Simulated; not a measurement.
# Rb2O6N2, r2SCAN: a self-consistent calculation at fixed positions

Program: an electronic-structure code (development build), plane waves with its own PAW datasets. The cell is a slab in vacuum. It was generated, and needn't be a real material.

## Input

Lengths are in Å, energies in eV and positions fractional. Keys for the starting density, mixing and convergence are left out.

```yaml
crystal:
  lattice:
    - [4.781222, 0.0, 0.0]
    - [-0.006376, -5.64649, 0.0]
    - [0.0, 0.0, 19.70491221]
  atoms:
    - { symbol: Rb, position: [0.403805, 0.980118, 0.56393484] }
    - { symbol: Rb, position: [0.607817, 0.492375, 0.43522863] }
    - { symbol: O, position: [0.73931, 0.013735, 0.43341287] }
    - { symbol: O, position: [0.26513, 0.491225, 0.56561578] }
    - { symbol: O, position: [0.114154, 0.195644, 0.43362259] }
    - { symbol: O, position: [0.125899, 0.811962, 0.433472] }
    - { symbol: O, position: [0.883349, 0.676865, 0.56252907] }
    - { symbol: O, position: [0.869514, 0.300303, 0.56558897] }
    - { symbol: "N", position: [0.9991, 0.00124, 0.43136452] }
    - { symbol: "N", position: [0.00288, 0.49648, 0.56863548] }
kpoints:
  mp_grid: { grid: [4, 3, 1], shift: [0.0, 0.0, 0.0] }
magnetization:
  spin_polarized: false
scf:
  occupations: { method: fermi_dirac, width: 0.0293 }
  lower_state_search: "off"
hamiltonian:
  pseudopotentials: { kind: paw }
  xc: r2scan
efield:
  axis: 3
  dipole_correction: true
basis:
  ecutwfc: 500
```

## Result

- Free energy: -10731.1188 eV per cell, -1073.1119 eV per atom (its zero depends on the PAW datasets)
- Energy extrapolated to zero smearing: -10731.1188 eV per cell
- Valence electrons: 64
- k-points at the start of the run: 7
- Spin: not polarised

Electrons near each atom are the smooth valence density's integral over a sphere (radii in Å: Rb 1.40, O 0.95, N 1.02). The spheres may overlap, only waves up to 11 Å⁻¹ are summed, and the values aren't ionic charges.

| Atom | Electrons |
|---|---|
| Rb 1 | 7.47 |
| Rb 2 | 7.48 |
| O 3 | 6.04 |
| O 4 | 6.01 |
| O 5 | 6.07 |
| O 6 | 6.05 |
| O 7 | 6.19 |
| O 8 | 5.96 |
| N 9 | 6.96 |
| N 10 | 6.97 |

Long-wave Fourier components of the smooth valence density, as its integral over the cell times exp(-iG·r), in electrons:

| h k l | d, Å | Re | Im |
|---|---|---|---|
| 0 0 1 | 19.705 | -58.0 | -0.24 |
| 0 0 2 | 9.852 | 41.5 | 0.35 |
| 0 0 3 | 6.568 | -18.9 | -0.25 |
| 0 1 0 | 5.646 | -0.28 | -0.86 |
| 0 1 1 | 5.428 | -0.02 | -5.15 |
| 0 1 -1 | 5.428 | 0.57 | 6.63 |
| 0 0 4 | 4.926 | -4.38 | -0.06 |
| 0 1 2 | 4.899 | 0.27 | 10.2 |
| 0 1 -2 | 4.899 | -0.83 | -11.0 |
| 1 0 0 | 4.781 | 12.2 | 0.51 |
| 1 0 1 | 4.646 | -9.71 | -0.80 |
| 1 0 -1 | 4.646 | -12.4 | -0.17 |
| 1 0 2 | 4.301 | 5.63 | 0.95 |
| 1 0 -2 | 4.301 | 10.2 | -0.12 |

This state isn't known to be the ground state.
